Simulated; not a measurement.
# Co3Dy, PBE: a self-consistent calculation at fixed positions

Program: an electronic-structure code (development build), plane waves with its own PAW datasets. The cell is a known structure type with other elements put in, at an estimated volume. It was generated, and needn't be a real material.

## Input

Lengths are in Å, energies in eV and positions fractional. Keys for the starting density, mixing and convergence are left out.

```yaml
crystal:
  lattice:
    - [3.6637097, 0.0, 0.0]
    - [0.0, 3.6637097, 0.0]
    - [0.0, 0.0, 3.6637097]
  atoms:
    - { symbol: Co, position: [0.0, 0.5, 0.5], spin: 3.0 }
    - { symbol: Co, position: [0.5, 0.0, 0.5], spin: -3.0 }
    - { symbol: Co, position: [0.5, 0.5, 0.0], spin: 3.0 }
    - { symbol: Dy, position: [0.0, 0.0, 0.0], spin: -5.0 }
kpoints:
  mp_grid: { grid: [5, 5, 5], shift: [0.5, 0.5, 0.5] }
magnetization:
  spin_polarized: true
scf:
  occupations: { method: gaussian, width: 0.0319 }
hamiltonian:
  pseudopotentials: { kind: paw }
  xc: pbe
basis:
  ecutwfc: 420
```

## Result

- Free energy: -25983.0283 eV per cell, -6495.7571 eV per atom (its zero depends on the PAW datasets)
- Energy extrapolated to zero smearing: -25983.0260 eV per cell
- Valence electrons: 71
- k-points at the start of the run: 18
- Spin: collinear
- Total spin moment of the cell: about -8.5 μB

Electrons near each atom are the smooth valence density's integral over a sphere (radii in Å: Co 1.39, Dy 1.40). The spheres may overlap, only waves up to 11 Å⁻¹ are summed, and the values aren't ionic charges. The spin moments are the program's own, from other spheres that don't overlap.

| Atom | Electrons | Spin moment, μB |
|---|---|---|
| Co 1 | 17.08 | -1.28 |
| Co 2 | 17.08 | -1.28 |
| Co 3 | 17.08 | -1.28 |
| Dy 4 | 18.60 | -4.85 |

Long-wave Fourier components of the smooth valence density, as its integral over the cell times exp(-iG·r), in electrons:

| h k l | d, Å | Re | Im |
|---|---|---|---|
| 0 0 1 | 3.664 | 0.56 | 0.00 |
| 0 1 0 | 3.664 | 0.56 | 0.00 |
| 1 0 0 | 3.664 | 0.56 | 0.00 |
| 0 1 1 | 2.591 | -0.45 | 0.00 |
| 0 1 -1 | 2.591 | -0.45 | 0.00 |
| 1 0 1 | 2.591 | -0.45 | 0.00 |
| 1 0 -1 | 2.591 | -0.45 | 0.00 |
| 1 1 0 | 2.591 | -0.45 | 0.00 |
| 1 -1 0 | 2.591 | -0.45 | 0.00 |
| 1 1 1 | 2.115 | 39.0 | 0.00 |
| 1 1 -1 | 2.115 | 39.0 | 0.00 |
| 1 -1 1 | 2.115 | 39.0 | 0.00 |
| 1 -1 -1 | 2.115 | 39.0 | 0.00 |
| 0 0 2 | 1.832 | 33.9 | 0.00 |

This state isn't known to be the ground state. An open f shell has many self-consistent states, and a run often ends in a higher one.
